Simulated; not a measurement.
# LiRhSb6, PBE: a self-consistent calculation at fixed positions

Program: an electronic-structure code (development build), plane waves with its own PAW datasets. The cell is a known structure type with other elements put in, then strained and with its atoms displaced. It was generated, and needn't be a real material.

## Input

Lengths are in Å, energies in eV and positions fractional. Keys for the starting density, mixing and convergence are left out.

```yaml
crystal:
  lattice:
    - [3.358916, 5.824184, -0.044863]
    - [-3.371352, 5.831364, -0.013981]
    - [-0.023658, -3.915769, 6.023457]
  atoms:
    - { symbol: Li, position: [0.480846, 0.490955, 0.492845] }
    - { symbol: Rh, position: [0.036951, 0.981574, 0.996232] }
    - { symbol: Sb, position: [0.210357, 0.889955, 0.737455] }
    - { symbol: Sb, position: [0.656805, 0.253485, 0.775579] }
    - { symbol: Sb, position: [0.886872, 0.63788, 0.783147] }
    - { symbol: Sb, position: [0.770544, 0.119081, 0.236497] }
    - { symbol: Sb, position: [0.408344, 0.738063, 0.225893] }
    - { symbol: Sb, position: [0.092749, 0.394867, 0.242849] }
kpoints:
  mp_grid: { grid: [3, 3, 3], shift: [0.0, 0.5, 0.5] }
magnetization:
  spin_polarized: false
scf:
  occupations: { method: fermi_dirac }
  lower_state_search: "off"
hamiltonian:
  pseudopotentials: { kind: paw }
  xc: pbe
basis:
  ecutwfc: 420
```

## Result

- Free energy: -45512.1973 eV per cell, -5689.0247 eV per atom (its zero depends on the PAW datasets)
- Energy extrapolated to zero smearing: -45512.0918 eV per cell
- Valence electrons: 110
- k-points at the start of the run: 14
- Spin: not polarised

Electrons near each atom are the smooth valence density's integral over a sphere (radii in Å: Li 1.40, Rh 1.40, Sb 1.40). The spheres may overlap, only waves up to 11 Å⁻¹ are summed, and the values aren't ionic charges.

| Atom | Electrons |
|---|---|
| Li 1 | 3.00 |
| Rh 2 | 16.89 |
| Sb 3 | 13.10 |
| Sb 4 | 12.98 |
| Sb 5 | 12.97 |
| Sb 6 | 12.93 |
| Sb 7 | 12.97 |
| Sb 8 | 12.97 |

Long-wave Fourier components of the smooth valence density, as its integral over the cell times exp(-iG·r), in electrons:

| h k l | d, Å | Re | Im |
|---|---|---|---|
| 0 0 1 | 6.003 | 19.7 | -0.05 |
| 1 1 -1 | 5.561 | 15.8 | -5.00 |
| 0 1 0 | 5.555 | 11.7 | 2.85 |
| 1 0 0 | 5.519 | 19.0 | 1.46 |
| 1 0 -1 | 4.919 | 22.8 | -3.24 |
| 0 1 -1 | 4.890 | 22.6 | -1.45 |
| 1 1 0 | 4.870 | 28.7 | -2.84 |
| 1 1 -2 | 3.581 | 8.30 | 4.39 |
| 0 1 1 | 3.569 | 5.25 | 4.53 |
| 1 0 1 | 3.539 | 7.66 | 4.11 |
| 1 2 -1 | 3.368 | -10.8 | 2.65 |
| 1 -1 0 | 3.365 | -12.2 | -2.33 |
| 2 1 -1 | 3.361 | -18.1 | -4.37 |
| 1 0 -2 | 3.081 | 10.1 | -8.44 |

This state isn't known to be the ground state.
